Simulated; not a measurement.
# Sn8Sc4, PBE: a self-consistent calculation at fixed positions

Program: an electronic-structure code (development build), plane waves with its own PAW datasets. The cell is a crystal's, with a point defect. It was generated, and needn't be a real material.

## Input

Lengths are in Å, energies in eV and positions fractional. Keys for the starting density, mixing and convergence are left out.

```yaml
crystal:
  lattice:
    - [0.054054, 4.200776, -0.012053]
    - [4.238588, 0.054054, 0.019859]
    - [2.073511, 2.171603, -15.327698]
  atoms:
    - { symbol: Sn, position: [0.441044, 0.194812, 0.593031] }
    - { symbol: Sc, position: [0.205843, 0.422734, 0.100265] }
    - { symbol: Sc, position: [0.568563, 0.796509, 0.404535] }
    - { symbol: Sc, position: [0.799341, 0.545234, 0.897936] }
    - { symbol: Sc, position: [0.309293, 0.040942, 0.93214] }
    - { symbol: Sn, position: [0.025133, 0.276514, 0.432462] }
    - { symbol: Sn, position: [0.714028, 0.947253, 0.067275] }
    - { symbol: Sn, position: [0.959094, 0.716393, 0.567749] }
    - { symbol: Sn, position: [0.629296, 0.372863, 0.251181] }
    - { symbol: Sn, position: [0.366174, 0.626687, 0.748177] }
    - { symbol: Sn, position: [0.885287, 0.112047, 0.749952] }
    - { symbol: Sn, position: [0.132612, 0.851696, 0.251533] }
kpoints:
  mp_grid: { grid: [4, 4, 2], shift: [0.0, 0.0, 0.5] }
magnetization:
  spin_polarized: false
scf:
  occupations: { method: fermi_dirac }
  lower_state_search: "off"
hamiltonian:
  pseudopotentials: { kind: paw }
  xc: pbe
basis:
  ecutwfc: 420
```

## Result

- Free energy: -56739.1518 eV per cell, -4728.2627 eV per atom (its zero depends on the PAW datasets)
- Energy extrapolated to zero smearing: -56739.0179 eV per cell
- Valence electrons: 156
- k-points at the start of the run: 16
- Spin: not polarised

Electrons near each atom are the smooth valence density's integral over a sphere (radii in Å: Sn 1.40, Sc 1.40). The spheres may overlap, only waves up to 11 Å⁻¹ are summed, and the values aren't ionic charges.

| Atom | Electrons |
|---|---|
| Sn 1 | 12.29 |
| Sc 2 | 9.52 |
| Sc 3 | 9.56 |
| Sc 4 | 9.55 |
| Sc 5 | 9.55 |
| Sn 6 | 12.37 |
| Sn 7 | 12.38 |
| Sn 8 | 12.34 |
| Sn 9 | 12.33 |
| Sn 10 | 12.34 |
| Sn 11 | 12.34 |
| Sn 12 | 12.34 |

Long-wave Fourier components of the smooth valence density, as the integral over the cell of the density times exp(-iG·r), in electrons:

| h k l | d, Å | Re | Im |
|---|---|---|---|
| 0 0 1 | 15.331 | -6.02 | 0.42 |
| 0 0 2 | 7.665 | -4.61 | -4.30 |
| 0 0 3 | 5.110 | -1.33 | -0.01 |
| 0 1 0 | 4.203 | 4.30 | -0.67 |
| 0 1 1 | 4.192 | 3.07 | 2.60 |
| 1 0 1 | 4.164 | -4.30 | 1.49 |
| 1 0 0 | 4.157 | 3.41 | 2.15 |
| 0 1 -1 | 3.928 | 2.62 | 0.88 |
| 0 1 2 | 3.901 | 4.73 | -4.81 |
| 1 0 2 | 3.893 | -0.84 | 5.00 |
| 1 0 -1 | 3.877 | -6.12 | 2.05 |
| 0 0 4 | 3.833 | 9.53 | -4.62 |
| 0 1 -2 | 3.502 | 8.57 | 0.38 |
| 1 0 3 | 3.475 | -7.16 | -3.44 |

This state isn't known to be the ground state.
